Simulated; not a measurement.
# PdH3Eu, PBE: a self-consistent calculation at fixed positions

Program: an electronic-structure code (development build), plane waves with its own PAW datasets. The cell matches entry 4343724 of the Crystallography Open Database, at 1.030 times its volume per atom.

## Input

Lengths are in Å, energies in eV and positions fractional. Keys for the starting density, mixing and convergence are left out.

```yaml
crystal:
  lattice:
    - [3.838139, 0.0, 0.0]
    - [0.0, 3.838139, 0.0]
    - [0.0, 0.0, 3.838139]
  atoms:
    - { symbol: Pd, position: [0.0, 0.0, 0.0] }
    - { symbol: H, position: [0.5, 0.0, 0.0] }
    - { symbol: H, position: [0.0, 0.5, 0.0] }
    - { symbol: H, position: [0.0, 0.0, 0.5] }
    - { symbol: Eu, position: [0.5, 0.5, 0.5] }
kpoints:
  mp_grid: { grid: [5, 5, 5], shift: [0.0, 0.0, 0.0] }
magnetization:
  spin_polarized: false
scf:
  occupations: { method: fermi_dirac }
  lower_state_search: "off"
hamiltonian:
  pseudopotentials: { kind: paw }
  xc: pbe
basis:
  ecutwfc: 420
```

## Result

- Free energy: -15782.7664 eV per cell, -3156.5533 eV per atom (its zero depends on the PAW datasets)
- Energy extrapolated to zero smearing: -15782.3515 eV per cell
- Valence electrons: 38
- k-points at the start of the run: 10
- Spin: not polarised

Electrons near each atom are the smooth valence density's integral over a sphere (radii in Å: Pd 1.40, H 0.66, Eu 1.40). The spheres may overlap, only waves up to 11 Å⁻¹ are summed, and the values aren't ionic charges.

| Atom | Electrons |
|---|---|
| Pd 1 | 17.45 |
| H 2 | 0.63 |
| H 3 | 0.63 |
| H 4 | 0.63 |
| Eu 5 | 14.72 |

Long-wave Fourier components of the smooth valence density, as its integral over the cell times exp(-iG·r), in electrons:

| h k l | d, Å | Re | Im |
|---|---|---|---|
| 0 0 1 | 3.838 | 2.88 | 0.00 |
| 0 1 0 | 3.838 | 2.88 | 0.00 |
| 1 0 0 | 3.838 | 2.88 | 0.00 |
| 0 1 1 | 2.714 | 18.8 | 0.00 |
| 0 1 -1 | 2.714 | 18.8 | 0.00 |
| 1 0 1 | 2.714 | 18.8 | 0.00 |
| 1 0 -1 | 2.714 | 18.8 | 0.00 |
| 1 1 0 | 2.714 | 18.8 | 0.00 |
| 1 -1 0 | 2.714 | 18.8 | 0.00 |
| 1 1 1 | 2.216 | 0.05 | 0.00 |
| 1 1 -1 | 2.216 | 0.05 | 0.00 |
| 1 -1 1 | 2.216 | 0.05 | 0.00 |
| 1 -1 -1 | 2.216 | 0.05 | 0.00 |
| 0 0 2 | 1.919 | 13.6 | 0.00 |

This state isn't known to be the ground state.
